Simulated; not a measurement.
# CrKS7P2, r2SCAN: a self-consistent calculation at fixed positions

Program: an electronic-structure code (development build), plane waves with its own PAW datasets. The cell is a crystal's, with a point defect. It was generated, and needn't be a real material. It carries a charge of -2 e.

## Input

Lengths are in Å, energies in eV and positions fractional. Keys for the starting density, mixing and convergence are left out.

```yaml
crystal:
  lattice:
    - [4.289614, 4.540158, 0.031009]
    - [4.345417, -4.58973, -0.040428]
    - [0.89473, -0.051635, -6.05425]
  atoms:
    - { symbol: Cr, position: [0.499124, 0.505146, 0.002844] }
    - { symbol: K, position: [0.099003, 0.901304, 0.503418] }
    - { symbol: S, position: [0.045511, 0.354837, 0.910949] }
    - { symbol: P, position: [0.646479, 0.947011, 0.078792] }
    - { symbol: P, position: [0.823467, 0.46977, 0.766463] }
    - { symbol: S, position: [0.530416, 0.18525, 0.232469] }
    - { symbol: S, position: [0.516541, 0.857452, 0.822041] }
    - { symbol: S, position: [0.147848, 0.482831, 0.177483] }
    - { symbol: S, position: [0.310084, 0.364728, 0.717669] }
    - { symbol: S, position: [0.626953, 0.686344, 0.279349] }
    - { symbol: S, position: [0.97232, 0.027867, 0.00179] }
kpoints:
  mp_grid: { grid: [3, 3, 3], shift: [0.5, 0.0, 0.0] }
magnetization:
  spin_polarized: false
scf:
  occupations: { method: fermi_dirac, width: 0.0791 }
  lower_state_search: "off"
hamiltonian:
  pseudopotentials: { kind: paw }
  xc: r2scan
total_charge: -2
basis:
  ecutwfc: 500
```

## Result

- Free energy: -12771.5201 eV per cell, -1161.0473 eV per atom (its zero depends on the PAW datasets)
- Energy extrapolated to zero smearing: -12771.4418 eV per cell
- Valence electrons: 77
- k-points at the start of the run: 14
- Spin: not polarised

Electrons near each atom are the smooth valence density's integral over a sphere (radii in Å: Cr 1.40, K 1.40, S 1.32, P 1.39). The spheres may overlap, only waves up to 11 Å⁻¹ are summed, and the values aren't ionic charges.

| Atom | Electrons |
|---|---|
| Cr 1 | 13.82 |
| K 2 | 7.84 |
| S 3 | 6.57 |
| P 4 | 6.11 |
| P 5 | 5.17 |
| S 6 | 5.65 |
| S 7 | 5.70 |
| S 8 | 5.60 |
| S 9 | 5.69 |
| S 10 | 5.74 |
| S 11 | 5.74 |

Long-wave Fourier components of the smooth valence density, as the integral over the cell of the density times exp(-iG·r), in electrons:

| h k l | d, Å | Re | Im |
|---|---|---|---|
| 0 1 0 | 6.266 | -10.0 | 0.21 |
| 1 0 0 | 6.207 | -9.68 | -1.86 |
| 0 0 1 | 6.053 | 20.8 | -0.37 |
| 0 1 1 | 4.637 | -9.97 | -7.61 |
| 1 -1 0 | 4.564 | 14.2 | 6.24 |
| 1 0 1 | 4.559 | -8.29 | 9.16 |
| 1 1 0 | 4.270 | 5.35 | -0.06 |
| 1 0 -1 | 4.139 | -14.0 | 0.88 |
| 0 1 -1 | 4.116 | -14.2 | -2.91 |
| 1 1 1 | 3.760 | 8.58 | -1.43 |
| 1 -1 -1 | 3.672 | 8.15 | 13.4 |
| 1 -1 1 | 3.617 | 6.04 | 12.8 |
| 1 1 -1 | 3.270 | -1.98 | 0.16 |
| 0 2 0 | 3.133 | 14.4 | 9.75 |

This state isn't known to be the ground state. Spin polarisation was switched off, and a magnetic state may lie much lower.
